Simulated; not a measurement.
# ThC, r2SCAN +U: a self-consistent calculation at fixed positions

Program: an electronic-structure code (development build), plane waves with its own PAW datasets. The cell matches entry 2106136 of the Crystallography Open Database, at 0.978 times its volume per atom.

## Input

Lengths are in Å, energies in eV and positions fractional. Keys for the starting density, mixing and convergence are left out.

```yaml
crystal:
  lattice:
    - [0.0, 2.881373, 2.881373]
    - [2.881373, 0.0, 2.881373]
    - [2.881373, 2.881373, 0.0]
  atoms:
    - { symbol: Th, position: [0.0, 0.0, 0.0] }
    - { symbol: C, position: [0.5, 0.5, 0.5] }
kpoints:
  mp_grid: { grid: [5, 5, 5], shift: [0.0, 0.0, 0.0] }
magnetization:
  spin_polarized: false
scf:
  occupations: { method: fermi_dirac }
  lower_state_search: "off"
hamiltonian:
  pseudopotentials: { kind: paw }
  xc: r2scan
  hubbard:
    projectors: all-electron-ortho-atomic
    sites: [{ species: Th, l: f, u_eff: 2.85 }]
basis:
  ecutwfc: 500
```

## Result

- Free energy: -13495.8208 eV per cell, -6747.9104 eV per atom (its zero depends on the PAW datasets)
- Energy extrapolated to zero smearing: -13495.8103 eV per cell
- Valence electrons: 16
- k-points at the start of the run: 10
- Spin: not polarised

Electrons near each atom are the smooth valence density's integral over a sphere (radii in Å: Th 1.40, C 1.06). The spheres may overlap, only waves up to 11 Å⁻¹ are summed, and the values aren't ionic charges.

| Atom | Electrons |
|---|---|
| Th 1 | 8.30 |
| C 2 | 3.45 |

Eigenvalues of the Hubbard occupation matrices (for one spin):

- Th 1 5f: 0.00 0.01 0.01 0.01 0.04 0.04 0.04

Long-wave Fourier components of the smooth valence density, as its integral over the cell times exp(-iG·r), in electrons:

| h k l | d, Å | Re | Im |
|---|---|---|---|
| 0 0 1 | 3.327 | 1.80 | 0.00 |
| 0 1 0 | 3.327 | 1.80 | 0.00 |
| 1 0 0 | 3.327 | 1.80 | 0.00 |
| 1 1 1 | 3.327 | 1.80 | 0.00 |
| 0 1 1 | 2.881 | 5.75 | 0.00 |
| 1 0 1 | 2.881 | 5.75 | 0.00 |
| 1 1 0 | 2.881 | 5.75 | 0.00 |
| 0 1 -1 | 2.037 | 2.23 | 0.00 |
| 1 0 -1 | 2.037 | 2.23 | 0.00 |
| 1 1 2 | 2.037 | 2.23 | 0.00 |
| 1 2 1 | 2.037 | 2.23 | 0.00 |
| 1 -1 0 | 2.037 | 2.23 | 0.00 |
| 2 1 1 | 2.037 | 2.23 | 0.00 |
| 0 1 2 | 1.738 | -0.27 | 0.00 |

This state isn't known to be the ground state.
